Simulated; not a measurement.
# Pt4Pd2, PBE: a self-consistent calculation at fixed positions

Program: an electronic-structure code (development build), plane waves with its own PAW datasets. The cell is a known structure type with other elements put in, at an estimated volume. It was generated, and needn't be a real material.

## Input

Lengths are in Å, energies in eV and positions fractional. Keys for the starting density, mixing and convergence are left out.

```yaml
crystal:
  lattice:
    - [0.0, 3.486033, 3.486033]
    - [3.486033, 0.0, 3.486033]
    - [3.486033, 3.486033, 0.0]
  atoms:
    - { symbol: Pt, position: [0.625, 0.625, 0.625] }
    - { symbol: Pt, position: [0.125, 0.625, 0.625] }
    - { symbol: Pt, position: [0.625, 0.625, 0.125] }
    - { symbol: Pt, position: [0.625, 0.125, 0.625] }
    - { symbol: Pd, position: [0.0, 0.0, 0.0] }
    - { symbol: Pd, position: [0.25, 0.25, 0.25] }
kpoints:
  mp_grid: { grid: [5, 5, 5], shift: [0.0, 0.0, 0.0] }
magnetization:
  spin_polarized: false
scf:
  occupations: { method: fermi_dirac }
  lower_state_search: "off"
hamiltonian:
  pseudopotentials: { kind: paw }
  xc: pbe
basis:
  ecutwfc: 420
```

## Result

- Free energy: -64034.7542 eV per cell, -10672.4590 eV per atom (its zero depends on the PAW datasets)
- Energy extrapolated to zero smearing: -64034.6684 eV per cell
- Valence electrons: 108
- k-points at the start of the run: 10
- Spin: not polarised

Electrons near each atom are the smooth valence density's integral over a sphere (radii in Å: Pt 1.40, Pd 1.40). The spheres may overlap, only waves up to 11 Å⁻¹ are summed, and the values aren't ionic charges.

| Atom | Electrons |
|---|---|
| Pt 1 | 17.68 |
| Pt 2 | 17.68 |
| Pt 3 | 17.68 |
| Pt 4 | 17.68 |
| Pd 5 | 17.29 |
| Pd 6 | 17.29 |

Long-wave Fourier components of the smooth valence density, as its integral over the cell times exp(-iG·r), in electrons:

| h k l | d, Å | Re | Im |
|---|---|---|---|
| 0 0 1 | 4.025 | -4.93 | 4.93 |
| 0 1 0 | 4.025 | -4.93 | 4.93 |
| 1 0 0 | 4.025 | -4.93 | 4.93 |
| 1 1 1 | 4.025 | -4.93 | -4.93 |
| 1 2 1 | 2.465 | 19.3 | 0.00 |
| 2 1 1 | 2.465 | 19.3 | 0.00 |
| 0 1 -1 | 2.465 | 19.3 | 0.00 |
| 1 0 -1 | 2.465 | 19.3 | 0.00 |
| 1 1 2 | 2.465 | 19.3 | 0.00 |
| 1 -1 0 | 2.465 | 19.3 | 0.00 |
| 0 1 2 | 2.102 | 17.8 | 17.8 |
| 0 2 1 | 2.102 | 17.8 | 17.8 |
| 1 0 2 | 2.102 | 17.8 | 17.8 |
| 1 1 -1 | 2.102 | 17.8 | -17.8 |

This state isn't known to be the ground state.
